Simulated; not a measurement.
# VPt3, r2SCAN: a self-consistent calculation at fixed positions

Program: an electronic-structure code (development build), plane waves with its own PAW datasets. The cell is strained, with displaced atoms. It was generated, and needn't be a real material.

## Input

Lengths are in Å, energies in eV and positions fractional. Keys for the starting density, mixing and convergence are left out.

```yaml
crystal:
  lattice:
    - [0.035135, 3.803491, -0.042533]
    - [3.885756, 0.035135, -0.058617]
    - [2.019837, 1.962408, -3.935939]
  atoms:
    - { symbol: V, position: [0.99884, 0.990655, 0.017349] }
    - { symbol: Pt, position: [0.49662, 0.511944, 0.001981] }
    - { symbol: Pt, position: [0.756014, 0.260132, 0.495888] }
    - { symbol: Pt, position: [0.235808, 0.748589, 0.506786] }
kpoints:
  mp_grid: { grid: [5, 5, 5], shift: [0.0, 0.5, 0.5] }
magnetization:
  spin_polarized: false
scf:
  occupations: { method: fermi_dirac }
  lower_state_search: "off"
hamiltonian:
  pseudopotentials: { kind: paw }
  xc: r2scan
basis:
  ecutwfc: 500
```

## Result

- Free energy: -40529.3070 eV per cell, -10132.3267 eV per atom (its zero depends on the PAW datasets)
- Energy extrapolated to zero smearing: -40529.2498 eV per cell
- Valence electrons: 67
- k-points at the start of the run: 63
- Spin: not polarised

Electrons near each atom are the smooth valence density's integral over a sphere (radii in Å: V 1.40, Pt 1.40). The spheres may overlap, only waves up to 11 Å⁻¹ are summed, and the values aren't ionic charges.

| Atom | Electrons |
|---|---|
| V 1 | 12.28 |
| Pt 2 | 17.29 |
| Pt 3 | 17.27 |
| Pt 4 | 17.27 |

Long-wave Fourier components of the smooth valence density, as its integral over the cell times exp(-iG·r), in electrons:

| h k l | d, Å | Re | Im |
|---|---|---|---|
| 0 0 1 | 3.883 | -3.48 | -1.01 |
| 0 1 1 | 3.516 | -3.08 | 0.62 |
| 1 0 1 | 3.445 | -3.86 | -1.05 |
| 0 1 0 | 3.433 | -3.96 | 1.48 |
| 1 0 0 | 3.386 | -1.52 | -0.16 |
| 1 1 1 | 2.741 | -2.20 | -0.79 |
| 1 -1 0 | 2.693 | -2.17 | -0.49 |
| 1 1 2 | 2.280 | 29.9 | -1.89 |
| 1 -1 -1 | 2.219 | 28.8 | 2.11 |
| 1 -1 1 | 2.208 | 28.6 | 0.29 |
| 1 1 0 | 2.202 | 28.5 | -0.02 |
| 0 1 2 | 2.185 | -0.75 | -0.27 |
| 1 0 2 | 2.162 | -1.35 | -1.28 |
| 0 1 -1 | 2.125 | -0.15 | 1.45 |

This state isn't known to be the ground state.
